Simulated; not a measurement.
# Ge2Cd2Ba, a composed functional: a self-consistent calculation at fixed positions

Program: an electronic-structure code (development build), plane waves with its own PAW datasets. The cell matches entry 1563694 of the Crystallography Open Database, at 1.030 times its volume per atom.

## Input

Lengths are in Å, energies in eV and positions fractional. Keys for the starting density, mixing and convergence are left out.

```yaml
crystal:
  lattice:
    - [0.0, 4.724298, 0.0]
    - [4.724298, 0.0, 0.0]
    - [2.362149, 2.362149, -5.77661]
  atoms:
    - { symbol: Ge, position: [0.38734, 0.38734, 0.22532] }
    - { symbol: Ge, position: [0.61266, 0.61266, 0.77468] }
    - { symbol: Cd, position: [0.75, 0.25, 0.5] }
    - { symbol: Cd, position: [0.25, 0.75, 0.5] }
    - { symbol: Ba, position: [0.0, 0.0, 0.0] }
kpoints:
  mp_grid: { grid: [3, 3, 2], shift: [0, 0, 0] }
magnetization:
  spin_polarized: false
scf:
  occupations: { method: fermi_dirac }
hamiltonian:
  pseudopotentials: { kind: paw }
  xc: { preset: r2scan0, exx: 0.085 }
basis:
  ecutwfc: 500
```

## Result

The hybrid ran on the mesh above. Its free energy and density were then corrected to a 4×4×3 mesh, by adding the change that an r2SCAN run showed between the two meshes.

- Free energy: -31107.8351 eV per cell, -6221.5670 eV per atom (its zero depends on the PAW datasets)
- Valence electrons: 78
- k-points at the start of the run: 8
- Spin: not polarised

Electrons near each atom are the smooth valence density's integral over a sphere (radii in Å: Ge 1.40, Cd 1.40, Ba 1.40). The spheres may overlap, only waves up to 11 Å⁻¹ are summed, and the values aren't ionic charges.

| Atom | Electrons |
|---|---|
| Ge 1 | 12.89 |
| Ge 2 | 12.89 |
| Cd 3 | 18.75 |
| Cd 4 | 18.75 |
| Ba 5 | 7.32 |

Long-wave Fourier components of the smooth valence density, as its integral over the cell times exp(-iG·r), in electrons:

| h k l | d, Å | Re | Im |
|---|---|---|---|
| 0 0 1 | 5.777 | -24.5 | 0.00 |
| 0 1 0 | 4.373 | -11.9 | 0.00 |
| 0 1 1 | 4.373 | -11.9 | 0.00 |
| 1 0 0 | 4.373 | -11.9 | 0.00 |
| 1 0 1 | 4.373 | -11.9 | 0.00 |
| 1 1 1 | 3.341 | -4.30 | 0.00 |
| 1 -1 0 | 3.341 | -4.31 | 0.00 |
| 0 1 2 | 2.985 | 13.6 | 0.00 |
| 0 1 -1 | 2.985 | 13.6 | 0.00 |
| 1 0 2 | 2.985 | 13.6 | 0.00 |
| 1 0 -1 | 2.985 | 13.6 | 0.00 |
| 1 1 0 | 2.892 | 32.3 | 0.00 |
| 1 1 2 | 2.892 | 32.3 | 0.00 |
| 1 -1 1 | 2.892 | 32.3 | 0.00 |

This state isn't known to be the ground state.
